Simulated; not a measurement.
# GeS4SrLi2, a composed functional: a self-consistent calculation at fixed positions

Program: an electronic-structure code (development build), plane waves with its own PAW datasets. The cell is disordered. It was generated, and needn't be a real material.

## Input

Lengths are in Å, energies in eV and positions fractional. Keys for the starting density, mixing and convergence are left out.

```yaml
crystal:
  lattice:
    - [4.966937, -0.869755, -0.204886]
    - [0.337947, 6.1255, -0.890536]
    - [-0.826089, 0.246254, 5.910894]
  atoms:
    - { symbol: Ge, position: [0.347398, 0.870281, 0.491161] }
    - { symbol: S, position: [0.735336, 0.601774, 0.621315] }
    - { symbol: S, position: [0.410189, 0.280294, 0.400583] }
    - { symbol: S, position: [0.17173, 0.431993, 0.708802] }
    - { symbol: S, position: [0.752957, 0.032856, 0.317402] }
    - { symbol: Sr, position: [0.097683, 0.003048, 0.938196] }
    - { symbol: Li, position: [0.99667, 0.500613, 0.260943] }
    - { symbol: Li, position: [0.486254, 0.633896, 0.106994] }
kpoints:
  mp_grid: { grid: [4, 3, 3], shift: [0.5, 0.0, 0.0] }
magnetization:
  spin_polarized: false
scf:
  occupations: { method: fermi_dirac }
  lower_state_search: "off"
hamiltonian:
  pseudopotentials: { kind: paw }
  xc: { exchange: rpw86, correlation: pbe }
basis:
  ecutwfc: 420
```

## Result

- Free energy: -11988.2863 eV per cell, -1498.5358 eV per atom (its zero depends on the PAW datasets)
- Energy extrapolated to zero smearing: -11988.2241 eV per cell
- Valence electrons: 54
- k-points at the start of the run: 18
- Spin: not polarised

Electrons near each atom are the smooth valence density's integral over a sphere (radii in Å: Ge 1.40, S 1.32, Sr 1.40, Li 1.40). The spheres may overlap, only waves up to 11 Å⁻¹ are summed, and the values aren't ionic charges.

| Atom | Electrons |
|---|---|
| Ge 1 | 12.66 |
| S 2 | 5.16 |
| S 3 | 5.19 |
| S 4 | 5.15 |
| S 5 | 5.18 |
| Sr 6 | 8.00 |
| Li 7 | 2.49 |
| Li 8 | 2.49 |

Long-wave Fourier components of the smooth valence density, as its integral over the cell times exp(-iG·r), in electrons:

| h k l | d, Å | Re | Im |
|---|---|---|---|
| 0 1 0 | 6.107 | 7.80 | 5.97 |
| 0 0 1 | 5.821 | -14.3 | -0.93 |
| 1 0 0 | 4.916 | -2.99 | -11.4 |
| 0 1 -1 | 4.523 | 1.24 | -0.73 |
| 1 0 -1 | 4.186 | 7.99 | -1.15 |
| 1 -1 0 | 4.107 | -2.45 | -1.33 |
| 0 1 1 | 3.960 | -2.15 | -8.48 |
| 1 1 0 | 3.601 | 1.14 | -9.33 |
| 1 -1 -1 | 3.483 | 10.3 | -2.54 |
| 1 0 1 | 3.436 | 13.1 | 7.84 |
| 1 1 -1 | 3.423 | 1.12 | 5.20 |
| 1 -1 1 | 3.241 | 14.1 | 5.30 |
| 0 2 0 | 3.053 | 8.11 | 7.01 |
| 0 0 2 | 2.910 | 7.93 | 3.20 |

This state isn't known to be the ground state.
